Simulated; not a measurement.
# Na4Ag2As2, PBE: a self-consistent calculation at fixed positions

Program: an electronic-structure code (development build), plane waves with its own PAW datasets. The cell is disordered. It was generated, and needn't be a real material.

## Input

Lengths are in Å, energies in eV and positions fractional. Keys for the starting density, mixing and convergence are left out.

```yaml
crystal:
  lattice:
    - [5.648717, -0.504333, -1.308527]
    - [0.555127, 5.590504, 0.375865]
    - [0.85017, 1.437405, 6.230974]
  atoms:
    - { symbol: Na, position: [0.220921, 0.041676, 0.589185] }
    - { symbol: Na, position: [0.149066, 0.528262, 0.938499] }
    - { symbol: Na, position: [0.463725, 0.549513, 0.560126] }
    - { symbol: Na, position: [0.703914, 0.067099, 0.433938] }
    - { symbol: Ag, position: [0.619545, 0.870526, 0.934059] }
    - { symbol: Ag, position: [0.049525, 0.879418, 0.195196] }
    - { symbol: As, position: [0.684796, 0.374293, 0.996868] }
    - { symbol: As, position: [0.944496, 0.4786, 0.529128] }
kpoints:
  mp_grid: { grid: [3, 4, 3], shift: [0.0, 0.5, 0.5] }
magnetization:
  spin_polarized: false
scf:
  occupations: { method: fermi_dirac }
  lower_state_search: "off"
hamiltonian:
  pseudopotentials: { kind: paw }
  xc: pbe
basis:
  ecutwfc: 420
```

## Result

- Free energy: -30838.7725 eV per cell, -3854.8466 eV per atom (its zero depends on the PAW datasets)
- Energy extrapolated to zero smearing: -30838.7310 eV per cell
- Valence electrons: 104
- k-points at the start of the run: 18
- Spin: not polarised

Electrons near each atom are the smooth valence density's integral over a sphere (radii in Å: Na 1.40, Ag 1.40, As 1.40). The spheres may overlap, only waves up to 11 Å⁻¹ are summed, and the values aren't ionic charges.

| Atom | Electrons |
|---|---|
| Na 1 | 8.31 |
| Na 2 | 8.31 |
| Na 3 | 8.33 |
| Na 4 | 8.32 |
| Ag 5 | 17.94 |
| Ag 6 | 17.94 |
| As 7 | 13.80 |
| As 8 | 13.86 |

Long-wave Fourier components of the smooth valence density, as the integral over the cell of the density times exp(-iG·r), in electrons:

| h k l | d, Å | Re | Im |
|---|---|---|---|
| 0 0 1 | 6.118 | 7.32 | 0.64 |
| 1 0 0 | 5.783 | 7.12 | 14.7 |
| 0 1 0 | 5.371 | 0.61 | 10.8 |
| 0 1 1 | 4.815 | 9.14 | -2.80 |
| 1 0 -1 | 4.460 | -10.1 | 26.9 |
| 1 1 0 | 3.993 | 3.54 | 1.68 |
| 1 0 1 | 3.986 | -9.26 | -5.03 |
| 1 -1 0 | 3.881 | -9.40 | -3.76 |
| 1 -1 -1 | 3.820 | 15.0 | 7.28 |
| 1 1 1 | 3.592 | 13.2 | -10.3 |
| 0 1 -1 | 3.544 | -0.43 | 21.4 |
| 1 1 -1 | 3.141 | -9.52 | 25.1 |
| 0 1 2 | 3.086 | -20.9 | -6.89 |
| 0 0 2 | 3.059 | 35.4 | -2.95 |

This state isn't known to be the ground state.
